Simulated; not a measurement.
# Os2Lu4S8, PBE: a self-consistent calculation at fixed positions

Program: an electronic-structure code (development build), plane waves with its own PAW datasets. The cell is a known structure type with other elements put in, then strained and with its atoms displaced. It was generated, and needn't be a real material.

## Input

Lengths are in Å, energies in eV and positions fractional. Keys for the starting density, mixing and convergence are left out.

```yaml
crystal:
  lattice:
    - [-0.118407, 5.572717, 5.524901]
    - [5.336052, -0.056457, 5.462951]
    - [5.279592, 5.454306, 4.0e-06]
  atoms:
    - { symbol: Os, position: [0.986289, 0.992985, 0.008864] }
    - { symbol: Os, position: [0.26136, 0.250238, 0.249629] }
    - { symbol: Lu, position: [0.635456, 0.603281, 0.63957] }
    - { symbol: Lu, position: [0.146113, 0.617522, 0.648798] }
    - { symbol: Lu, position: [0.622236, 0.613015, 0.112327] }
    - { symbol: Lu, position: [0.609245, 0.141131, 0.621887] }
    - { symbol: S, position: [0.403889, 0.356342, 0.347363] }
    - { symbol: S, position: [0.372834, 0.855914, 0.897379] }
    - { symbol: S, position: [0.401189, 0.372579, 0.857379] }
    - { symbol: S, position: [0.882136, 0.378738, 0.863122] }
    - { symbol: S, position: [0.882854, 0.368914, 0.362191] }
    - { symbol: S, position: [0.882238, 0.859708, 0.894384] }
    - { symbol: S, position: [0.354456, 0.885961, 0.399183] }
    - { symbol: S, position: [0.913537, 0.853787, 0.356354] }
kpoints:
  mp_grid: { grid: [3, 3, 3], shift: [0.0, 0.0, 0.0] }
magnetization:
  spin_polarized: false
scf:
  occupations: { method: cold, width: 0.0482 }
  lower_state_search: "off"
hamiltonian:
  pseudopotentials: { kind: paw }
  xc: pbe
basis:
  ecutwfc: 420
```

## Result

- Free energy: -88928.0438 eV per cell, -6352.0031 eV per atom (its zero depends on the PAW datasets)
- Energy extrapolated to zero smearing: -88928.0423 eV per cell
- Valence electrons: 180
- k-points at the start of the run: 14
- Spin: not polarised

Electrons near each atom are the smooth valence density's integral over a sphere (radii in Å: Os 1.40, Lu 1.40, S 1.32). The spheres may overlap, only waves up to 11 Å⁻¹ are summed, and the values aren't ionic charges.

| Atom | Electrons |
|---|---|
| Os 1 | 14.93 |
| Os 2 | 14.87 |
| Lu 3 | 22.88 |
| Lu 4 | 22.88 |
| Lu 5 | 22.90 |
| Lu 6 | 22.84 |
| S 7 | 5.62 |
| S 8 | 5.39 |
| S 9 | 5.57 |
| S 10 | 5.47 |
| S 11 | 5.38 |
| S 12 | 5.56 |
| S 13 | 5.43 |
| S 14 | 5.49 |

Long-wave Fourier components of the smooth valence density, as its integral over the cell times exp(-iG·r), in electrons:

| h k l | d, Å | Re | Im |
|---|---|---|---|
| 1 0 0 | 6.427 | -21.2 | 15.6 |
| 0 1 0 | 6.331 | -24.0 | 13.1 |
| 0 0 1 | 6.244 | -11.8 | 20.6 |
| 1 1 1 | 6.242 | -15.7 | -14.9 |
| 1 0 1 | 5.539 | 2.63 | 0.80 |
| 1 1 0 | 5.493 | 7.26 | 2.63 |
| 0 1 1 | 5.365 | -3.54 | -0.26 |
| 2 1 1 | 3.922 | 22.9 | 13.9 |
| 1 -1 0 | 3.917 | 22.1 | -9.49 |
| 0 1 -1 | 3.879 | 21.3 | 13.6 |
| 1 0 -1 | 3.860 | 22.0 | 5.58 |
| 1 2 1 | 3.817 | 21.3 | 2.06 |
| 1 1 2 | 3.794 | 21.3 | -11.4 |
| 2 0 1 | 3.372 | 42.5 | 28.9 |

This state isn't known to be the ground state.
